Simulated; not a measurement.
# FeNaRb2F6, PBE +U: a self-consistent calculation at fixed positions

Program: an electronic-structure code (development build), plane waves with its own PAW datasets. The cell is a known structure type with other elements put in, at an estimated volume. It was generated, and needn't be a real material.

## Input

Lengths are in Å, energies in eV and positions fractional. Keys for the starting density, mixing and convergence are left out.

```yaml
crystal:
  lattice:
    - [0.0, 4.24618088, 4.24618088]
    - [4.24618088, 0.0, 4.24618088]
    - [4.24618088, 4.24618088, 0.0]
  atoms:
    - { symbol: Fe, position: [0.0, 0.0, 0.0], spin: 5.0 }
    - { symbol: Na, position: [0.5, 0.5, 0.5] }
    - { symbol: Rb, position: [0.25, 0.25, 0.25] }
    - { symbol: Rb, position: [0.75, 0.75, 0.75] }
    - { symbol: F, position: [0.772009138, 0.227990862, 0.227990862] }
    - { symbol: F, position: [0.227990862, 0.772009138, 0.772009138] }
    - { symbol: F, position: [0.227990862, 0.772009138, 0.227990862] }
    - { symbol: F, position: [0.772009138, 0.227990862, 0.772009138] }
    - { symbol: F, position: [0.227990862, 0.227990862, 0.772009138] }
    - { symbol: F, position: [0.772009138, 0.772009138, 0.227990862] }
kpoints:
  mp_grid: { grid: [4, 4, 4], shift: [0.0, 0.0, 0.0] }
magnetization:
  spin_polarized: true
scf:
  occupations: { method: fermi_dirac }
hamiltonian:
  pseudopotentials: { kind: paw }
  xc: pbe
  hubbard:
    projectors: all-electron-ortho-atomic
    sites: [{ species: Fe, l: d, u_eff: 1.7 }]
basis:
  ecutwfc: 420
```

## Result

- Free energy: -17360.7240 eV per cell, -1736.0724 eV per atom (its zero depends on the PAW datasets)
- Energy extrapolated to zero smearing: -17360.7240 eV per cell
- Valence electrons: 85
- k-points at the start of the run: 8
- Spin: collinear
- Total spin moment of the cell: about 5.0 μB

Electrons near each atom are the smooth valence density's integral over a sphere (radii in Å: Fe 1.40, Na 1.40, Rb 1.40, F 0.96). The spheres may overlap, only waves up to 11 Å⁻¹ are summed, and the values aren't ionic charges. The spin moments are the program's own, from other spheres that don't overlap.

| Atom | Electrons | Spin moment, μB |
|---|---|---|
| Fe 1 | 16.06 | 3.95 |
| Na 2 | 8.39 | 0.01 |
| Rb 3 | 7.47 | 0.00 |
| Rb 4 | 7.47 | 0.00 |
| F 5 | 6.72 | 0.10 |
| F 6 | 6.72 | 0.10 |
| F 7 | 6.72 | 0.10 |
| F 8 | 6.72 | 0.10 |
| F 9 | 6.72 | 0.10 |
| F 10 | 6.72 | 0.10 |

Eigenvalues of the Hubbard occupation matrices (spin up; spin down):

- Fe 1 3d: 0.99 0.99 1.00 1.00 1.00; 0.11 0.11 0.11 0.23 0.23

Long-wave Fourier components of the smooth valence density, as its integral over the cell times exp(-iG·r), in electrons:

| h k l | d, Å | Re | Im |
|---|---|---|---|
| 0 0 1 | 4.903 | 11.1 | 0.00 |
| 0 1 0 | 4.903 | 11.1 | 0.00 |
| 1 0 0 | 4.903 | 11.1 | 0.00 |
| 1 1 1 | 4.903 | 11.1 | 0.00 |
| 0 1 1 | 4.246 | 21.7 | 0.00 |
| 1 0 1 | 4.246 | 21.7 | 0.00 |
| 1 1 0 | 4.246 | 21.7 | 0.00 |
| 0 1 -1 | 3.002 | 15.9 | 0.00 |
| 1 0 -1 | 3.002 | 15.9 | 0.00 |
| 1 1 2 | 3.002 | 15.9 | 0.00 |
| 1 2 1 | 3.002 | 15.9 | 0.00 |
| 1 -1 0 | 3.002 | 15.9 | 0.00 |
| 2 1 1 | 3.002 | 15.9 | 0.00 |
| 0 1 2 | 2.561 | 2.62 | 0.00 |

This state isn't known to be the ground state.
